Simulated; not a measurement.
# Cl6Br2SbHg3, PBE: a self-consistent calculation at fixed positions

Program: an electronic-structure code (development build), plane waves with its own PAW datasets. The cell is a known structure type with other elements put in, then strained and with its atoms displaced. It was generated, and needn't be a real material.

## Input

Lengths are in Å, energies in eV and positions fractional. Keys for the starting density, mixing and convergence are left out.

```yaml
crystal:
  lattice:
    - [6.7616, -0.037912, -0.007754]
    - [1.017531, 6.60984, 0.062702]
    - [0.887887, 0.183445, 7.328494]
  atoms:
    - { symbol: Cl, position: [0.685846, 0.69775, 0.468668] }
    - { symbol: Cl, position: [0.254231, 0.2599, 0.5644] }
    - { symbol: Cl, position: [0.835621, 0.237911, 0.51792] }
    - { symbol: Cl, position: [0.140885, 0.794363, 0.532018] }
    - { symbol: Br, position: [0.466672, 0.251535, 0.927448] }
    - { symbol: Br, position: [0.521086, 0.758404, 0.067873] }
    - { symbol: Sb, position: [0.007791, 0.510138, 0.46861] }
    - { symbol: Hg, position: [0.678588, 0.195021, 0.18157] }
    - { symbol: Hg, position: [0.31861, 0.752518, 0.821469] }
    - { symbol: Hg, position: [0.022159, 0.012279, 0.003473] }
    - { symbol: Cl, position: [0.08922, 0.452613, 0.184661] }
    - { symbol: Cl, position: [0.928811, 0.52006, 0.834887] }
kpoints:
  mp_grid: { grid: [3, 3, 3], shift: [0.5, 0.5, 0.5] }
magnetization:
  spin_polarized: false
scf:
  occupations: { method: fermi_dirac }
  lower_state_search: "off"
hamiltonian:
  pseudopotentials: { kind: paw }
  xc: pbe
basis:
  ecutwfc: 420
```

## Result

- Free energy: -59970.5649 eV per cell, -4997.5471 eV per atom (its zero depends on the PAW datasets)
- Energy extrapolated to zero smearing: -59970.4998 eV per cell
- Valence electrons: 131
- k-points at the start of the run: 14
- Spin: not polarised

Electrons near each atom are the smooth valence density's integral over a sphere (radii in Å: Cl 1.28, Br 1.40, Sb 1.40, Hg 1.40). The spheres may overlap, only waves up to 11 Å⁻¹ are summed, and the values aren't ionic charges.

| Atom | Electrons |
|---|---|
| Cl 1 | 6.24 |
| Cl 2 | 6.27 |
| Cl 3 | 6.28 |
| Cl 4 | 6.27 |
| Br 5 | 6.07 |
| Br 6 | 6.10 |
| Sb 7 | 13.55 |
| Hg 8 | 18.51 |
| Hg 9 | 18.55 |
| Hg 10 | 18.55 |
| Cl 11 | 6.36 |
| Cl 12 | 6.18 |

Long-wave Fourier components of the smooth valence density, as its integral over the cell times exp(-iG·r), in electrons:

| h k l | d, Å | Re | Im |
|---|---|---|---|
| 0 0 1 | 7.327 | 13.3 | -0.05 |
| 1 0 0 | 6.646 | 19.0 | -4.12 |
| 0 1 0 | 6.612 | -0.55 | -1.15 |
| 1 0 1 | 5.224 | 16.6 | -3.83 |
| 1 1 0 | 5.059 | 18.9 | -1.41 |
| 0 1 1 | 4.997 | 2.26 | -3.74 |
| 0 1 -1 | 4.825 | 49.3 | 1.28 |
| 1 0 -1 | 4.668 | -34.9 | -1.72 |
| 1 1 1 | 4.402 | 44.5 | 4.86 |
| 1 -1 0 | 4.387 | -28.3 | 4.01 |
| 1 1 -1 | 3.959 | 15.4 | -4.72 |
| 1 -1 1 | 3.851 | 10.9 | 4.41 |
| 1 -1 -1 | 3.682 | 5.82 | -0.60 |
| 0 0 2 | 3.664 | 20.6 | 0.31 |

This state isn't known to be the ground state.
